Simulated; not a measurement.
# CmO2, r2SCAN: a self-consistent calculation at fixed positions

Program: an electronic-structure code (development build), plane waves with its own PAW datasets. The cell is a known structure type with other elements put in, at an estimated volume. It was generated, and needn't be a real material.

## Input

Lengths are in Å, energies in eV and positions fractional. Keys for the starting density, mixing and convergence are left out.

```yaml
crystal:
  lattice:
    - [0.0, 2.66381878, 2.66381878]
    - [2.66381878, 0.0, 2.66381878]
    - [2.66381878, 2.66381878, 0.0]
  atoms:
    - { symbol: Cm, position: [0.0, 0.0, 0.0], spin: 6.0 }
    - { symbol: O, position: [0.25, 0.25, 0.25] }
    - { symbol: O, position: [0.75, 0.75, 0.75] }
kpoints:
  mp_grid: { grid: [6, 6, 6], shift: [0.0, 0.0, 0.0] }
magnetization:
  spin_polarized: true
scf:
  occupations: { method: fermi_dirac, width: 0.0274 }
hamiltonian:
  pseudopotentials: { kind: paw }
  xc: r2scan
basis:
  ecutwfc: 500
```

## Result

- Free energy: -17340.3876 eV per cell, -5780.1292 eV per atom (its zero depends on the PAW datasets)
- Energy extrapolated to zero smearing: -17340.3860 eV per cell
- Valence electrons: 30
- k-points at the start of the run: 16
- Spin: collinear
- Total spin moment of the cell: about 6.0 μB

Electrons near each atom are the smooth valence density's integral over a sphere (radii in Å: Cm 1.40, O 0.95). The spheres may overlap, only waves up to 11 Å⁻¹ are summed, and the values aren't ionic charges. The spin moments are the program's own, from other spheres that don't overlap.

| Atom | Electrons | Spin moment, μB |
|---|---|---|
| Cm 1 | 15.50 | 5.83 |
| O 2 | 5.75 | -0.15 |
| O 3 | 5.75 | -0.15 |

Long-wave Fourier components of the smooth valence density, as its integral over the cell times exp(-iG·r), in electrons:

| h k l | d, Å | Re | Im |
|---|---|---|---|
| 0 1 0 | 3.076 | 9.79 | 0.00 |
| 1 0 0 | 3.076 | 9.79 | 0.00 |
| 1 1 1 | 3.076 | 9.79 | 0.00 |
| 0 0 1 | 3.076 | 9.79 | 0.00 |
| 0 1 1 | 2.664 | -0.02 | 0.00 |
| 1 0 1 | 2.664 | -0.02 | 0.00 |
| 1 1 0 | 2.664 | -0.02 | 0.00 |
| 1 -1 0 | 1.884 | 10.4 | 0.00 |
| 1 2 1 | 1.884 | 10.4 | 0.00 |
| 2 1 1 | 1.884 | 10.4 | 0.00 |
| 0 1 -1 | 1.884 | 10.4 | 0.00 |
| 1 0 -1 | 1.884 | 10.4 | 0.00 |
| 1 1 2 | 1.884 | 10.4 | 0.00 |
| 0 2 1 | 1.606 | 3.27 | 0.00 |

This state isn't known to be the ground state. An open f shell has many self-consistent states, and a run often ends in a higher one.
